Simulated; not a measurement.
# Pd2Pb2, a composed functional: a self-consistent calculation at fixed positions

Program: an electronic-structure code (development build), plane waves with its own PAW datasets. The cell is a known structure type with other elements put in, at an estimated volume. It was generated, and needn't be a real material.

## Input

Lengths are in Å, energies in eV and positions fractional. Keys for the starting density, mixing and convergence are left out.

```yaml
crystal:
  lattice:
    - [4.19049172, 0.0, 0.0]
    - [-2.09524586, 3.62907487, 0.0]
    - [0.0, 0.0, 5.37960607]
  atoms:
    - { symbol: Pd, position: [0.3333, 0.6667, 0.25], spin: 1.0 }
    - { symbol: Pd, position: [0.6666, 0.3333, 0.75], spin: 1.0 }
    - { symbol: Pb, position: [0.0, 0.0, 0.0] }
    - { symbol: Pb, position: [0.0, 0.0, 0.5] }
kpoints:
  mp_grid: { grid: [3, 3, 2], shift: [0, 0, 0] }
magnetization:
  spin_polarized: true
scf:
  occupations: { method: fermi_dirac }
hamiltonian:
  pseudopotentials: { kind: paw }
  xc:
    exchange: pbe
    correlation: pbe
    exx: { coeff: 0.34, omega: 0.21 }
basis:
  ecutwfc: 420
```

## Result

The hybrid ran on the mesh above. Its free energy and density were then corrected to a 5×5×4 mesh, by adding the change that a PBE run showed between the two meshes.

- Free energy: -37774.5946 eV per cell, -9443.6487 eV per atom (its zero depends on the PAW datasets)
- Valence electrons: 64
- k-points at the start of the run: 8
- Spin: collinear, with every site's spin moment under 0.01 μB

Electrons near each atom are the smooth valence density's integral over a sphere (radii in Å: Pd 1.40, Pb 1.40). The spheres may overlap, only waves up to 11 Å⁻¹ are summed, and the values aren't ionic charges.

| Atom | Electrons |
|---|---|
| Pd 1 | 17.44 |
| Pd 2 | 17.44 |
| Pb 3 | 12.31 |
| Pb 4 | 12.31 |

Long-wave Fourier components of the smooth valence density, as the integral over the cell of the density times exp(-iG·r), in electrons:

| h k l | d, Å | Re | Im |
|---|---|---|---|
| 0 1 0 | 3.629 | 4.42 | 0.00 |
| 1 0 0 | 3.629 | 4.42 | 0.00 |
| 1 -1 0 | 3.629 | 4.42 | 0.00 |
| 0 1 1 | 3.009 | 20.3 | 0.00 |
| 0 1 -1 | 3.009 | -20.3 | 0.00 |
| 1 0 1 | 3.009 | -20.3 | -0.01 |
| 1 0 -1 | 3.009 | 20.3 | 0.01 |
| 1 -1 1 | 3.009 | 20.3 | 0.01 |
| 1 -1 -1 | 3.009 | -20.3 | -0.01 |
| 0 0 2 | 2.690 | -8.18 | 0.00 |
| 0 1 2 | 2.161 | 18.0 | 0.00 |
| 0 1 -2 | 2.161 | 18.0 | 0.00 |
| 1 0 2 | 2.161 | 18.0 | 0.00 |
| 1 0 -2 | 2.161 | 18.0 | 0.00 |

This state isn't known to be the ground state.
